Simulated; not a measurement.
# ZrSn2, r2SCAN: a self-consistent calculation at fixed positions

Program: an electronic-structure code (development build), plane waves with its own PAW datasets. The cell is a known structure type with other elements put in, at an estimated volume. It was generated, and needn't be a real material.

## Input

Lengths are in Å, energies in eV and positions fractional. Keys for the starting density, mixing and convergence are left out.

```yaml
crystal:
  lattice:
    - [0.0, 3.825288, 0.0]
    - [3.825288, 0.0, 0.0]
    - [1.912644, 1.912644, -6.805288]
  atoms:
    - { symbol: Zr, position: [0.0, 0.0, 0.0] }
    - { symbol: Sn, position: [0.37, 0.37, 0.26] }
    - { symbol: Sn, position: [0.63, 0.63, 0.74] }
kpoints:
  mp_grid: { grid: [5, 5, 3], shift: [0.5, 0.5, 0.5] }
magnetization:
  spin_polarized: false
scf:
  occupations: { method: fermi_dirac }
  lower_state_search: "off"
hamiltonian:
  pseudopotentials: { kind: paw }
  xc: r2scan
basis:
  ecutwfc: 500
```

## Result

- Free energy: -16271.6645 eV per cell, -5423.8882 eV per atom (its zero depends on the PAW datasets)
- Energy extrapolated to zero smearing: -16271.6040 eV per cell
- Valence electrons: 40
- k-points at the start of the run: 24
- Spin: not polarised

Electrons near each atom are the smooth valence density's integral over a sphere (radii in Å: Zr 1.40, Sn 1.40). The spheres may overlap, only waves up to 11 Å⁻¹ are summed, and the values aren't ionic charges.

| Atom | Electrons |
|---|---|
| Zr 1 | 9.73 |
| Sn 2 | 12.10 |
| Sn 3 | 12.10 |

Long-wave Fourier components of the smooth valence density, as its integral over the cell times exp(-iG·r), in electrons:

| h k l | d, Å | Re | Im |
|---|---|---|---|
| 0 0 1 | 6.805 | 8.60 | 0.00 |
| 0 1 0 | 3.683 | -5.93 | 0.00 |
| 0 1 1 | 3.683 | -5.93 | 0.00 |
| 1 0 0 | 3.683 | -5.93 | 0.00 |
| 1 0 1 | 3.683 | -5.93 | 0.00 |
| 0 0 2 | 3.403 | -11.1 | 0.00 |
| 0 1 2 | 2.925 | 17.9 | 0.00 |
| 0 1 -1 | 2.925 | 17.9 | 0.00 |
| 1 0 2 | 2.925 | 17.9 | 0.00 |
| 1 0 -1 | 2.925 | 17.9 | 0.00 |
| 1 1 1 | 2.705 | 19.6 | 0.00 |
| 1 -1 0 | 2.705 | 19.6 | 0.00 |
| 1 1 0 | 2.514 | 3.68 | 0.00 |
| 1 1 2 | 2.514 | 3.68 | 0.00 |

This state isn't known to be the ground state.
